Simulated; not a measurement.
# ScF6Cs3, r2SCAN: a self-consistent calculation at fixed positions

Program: an electronic-structure code (development build), plane waves with its own PAW datasets. The cell is a known structure type with other elements put in, then strained and with its atoms displaced. It was generated, and needn't be a real material.

## Input

Lengths are in Å, energies in eV and positions fractional. Keys for the starting density, mixing and convergence are left out.

```yaml
crystal:
  lattice:
    - [-0.101729, 4.416655, 4.796747]
    - [4.560086, -0.056361, 4.751379]
    - [4.655162, 4.466363, -0.151437]
  atoms:
    - { symbol: Sc, position: [0.984997, 0.981427, 0.011948] }
    - { symbol: F, position: [0.779233, 0.231102, 0.217868] }
    - { symbol: F, position: [0.210367, 0.774644, 0.217015] }
    - { symbol: F, position: [0.220321, 0.764153, 0.786975] }
    - { symbol: F, position: [0.796983, 0.216661, 0.789006] }
    - { symbol: F, position: [0.23372, 0.203465, 0.775911] }
    - { symbol: F, position: [0.798122, 0.776396, 0.209798] }
    - { symbol: Cs, position: [0.257707, 0.248748, 0.245827] }
    - { symbol: Cs, position: [0.753055, 0.757607, 0.743762] }
    - { symbol: Cs, position: [0.496993, 0.519005, 0.503744] }
kpoints:
  mp_grid: { grid: [4, 4, 4], shift: [0.5, 0.0, 0.5] }
magnetization:
  spin_polarized: false
scf:
  occupations: { method: fermi_dirac }
  lower_state_search: "off"
hamiltonian:
  pseudopotentials: { kind: paw }
  xc: r2scan
basis:
  ecutwfc: 500
```

## Result

- Free energy: -24073.7786 eV per cell, -2407.3779 eV per atom (its zero depends on the PAW datasets)
- Energy extrapolated to zero smearing: -24073.7786 eV per cell
- Valence electrons: 80
- k-points at the start of the run: 32
- Spin: not polarised

Electrons near each atom are the smooth valence density's integral over a sphere (radii in Å: Sc 1.40, F 0.96, Cs 1.40). The spheres may overlap, only waves up to 11 Å⁻¹ are summed, and the values aren't ionic charges.

| Atom | Electrons |
|---|---|
| Sc 1 | 10.44 |
| F 2 | 6.73 |
| F 3 | 6.78 |
| F 4 | 6.76 |
| F 5 | 6.80 |
| F 6 | 6.71 |
| F 7 | 6.78 |
| Cs 8 | 6.68 |
| Cs 9 | 6.68 |
| Cs 10 | 6.81 |

Long-wave Fourier components of the smooth valence density, as its integral over the cell times exp(-iG·r), in electrons:

| h k l | d, Å | Re | Im |
|---|---|---|---|
| 0 0 1 | 5.479 | 11.0 | -0.44 |
| 1 0 0 | 5.403 | 10.9 | 0.28 |
| 0 1 0 | 5.342 | 9.60 | 1.92 |
| 1 1 1 | 5.256 | 11.2 | 1.76 |
| 1 1 0 | 4.846 | 16.8 | 2.44 |
| 0 1 1 | 4.655 | 16.3 | 0.93 |
| 1 0 1 | 4.469 | 17.4 | -0.29 |
| 1 0 -1 | 3.429 | 8.33 | 2.14 |
| 0 1 -1 | 3.323 | 7.74 | 0.20 |
| 1 2 1 | 3.290 | 6.80 | -0.28 |
| 2 1 1 | 3.248 | 8.34 | 2.10 |
| 1 -1 0 | 3.227 | 6.88 | -0.99 |
| 1 1 2 | 3.220 | 7.69 | 1.07 |
| 1 1 -1 | 2.941 | 1.30 | 2.69 |

This state isn't known to be the ground state.
